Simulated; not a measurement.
# Ir3Rb, r2SCAN +U: a self-consistent calculation at fixed positions

Program: an electronic-structure code (development build), plane waves with its own PAW datasets. The cell is a known structure type with other elements put in, then strained and with its atoms displaced. It was generated, and needn't be a real material.

## Input

Lengths are in Å, energies in eV and positions fractional. Keys for the starting density, mixing and convergence are left out.

```yaml
crystal:
  lattice:
    - [4.602909, -0.030365, 0.063431]
    - [-0.030365, 4.390121, -0.028143]
    - [0.063431, -0.028143, 4.451889]
  atoms:
    - { symbol: Ir, position: [0.983439, 0.497113, 0.504528] }
    - { symbol: Ir, position: [0.489763, 0.001402, 0.491307] }
    - { symbol: Ir, position: [0.494702, 0.495288, 0.009231] }
    - { symbol: Rb, position: [0.003001, 0.997826, 0.993181] }
kpoints:
  mp_grid: { grid: [4, 4, 4], shift: [0.5, 0.0, 0.0] }
magnetization:
  spin_polarized: false
scf:
  occupations: { method: fermi_dirac }
  lower_state_search: "off"
hamiltonian:
  pseudopotentials: { kind: paw }
  xc: r2scan
  hubbard:
    projectors: all-electron-ortho-atomic
    sites: [{ species: Ir, l: d, u_eff: 0.59 }]
basis:
  ecutwfc: 500
```

## Result

- Free energy: -39114.7839 eV per cell, -9778.6960 eV per atom (its zero depends on the PAW datasets)
- Energy extrapolated to zero smearing: -39114.6674 eV per cell
- Valence electrons: 60
- k-points at the start of the run: 32
- Spin: not polarised

Electrons near each atom are the smooth valence density's integral over a sphere (radii in Å: Ir 1.40, Rb 1.40). The spheres may overlap, only waves up to 11 Å⁻¹ are summed, and the values aren't ionic charges.

| Atom | Electrons |
|---|---|
| Ir 1 | 15.49 |
| Ir 2 | 15.48 |
| Ir 3 | 15.48 |
| Rb 4 | 7.65 |

Eigenvalues of the Hubbard occupation matrices (for one spin):

- Ir 1 5d: 0.71 0.72 0.77 0.90 0.96
- Ir 2 5d: 0.69 0.72 0.75 0.90 0.96
- Ir 3 5d: 0.69 0.72 0.76 0.90 0.96

Long-wave Fourier components of the smooth valence density, as its integral over the cell times exp(-iG·r), in electrons:

| h k l | d, Å | Re | Im |
|---|---|---|---|
| 1 0 0 | 4.601 | -7.09 | -0.02 |
| 0 0 1 | 4.450 | -7.02 | -0.86 |
| 0 1 0 | 4.390 | -6.98 | -0.66 |
| 1 0 1 | 3.244 | -6.12 | 0.84 |
| 1 -1 0 | 3.197 | -5.95 | -1.79 |
| 1 1 0 | 3.155 | -5.89 | -1.21 |
| 1 0 -1 | 3.155 | -5.84 | -2.51 |
| 0 1 -1 | 3.145 | -5.90 | 0.11 |
| 0 1 1 | 3.106 | -5.89 | -0.03 |
| 1 -1 1 | 2.632 | 29.1 | 1.16 |
| 1 1 1 | 2.586 | 28.5 | 1.88 |
| 1 -1 -1 | 2.562 | 28.1 | 1.37 |
| 1 1 -1 | 2.562 | 28.0 | 2.10 |
| 2 0 0 | 2.301 | 23.9 | 2.81 |

This state isn't known to be the ground state.
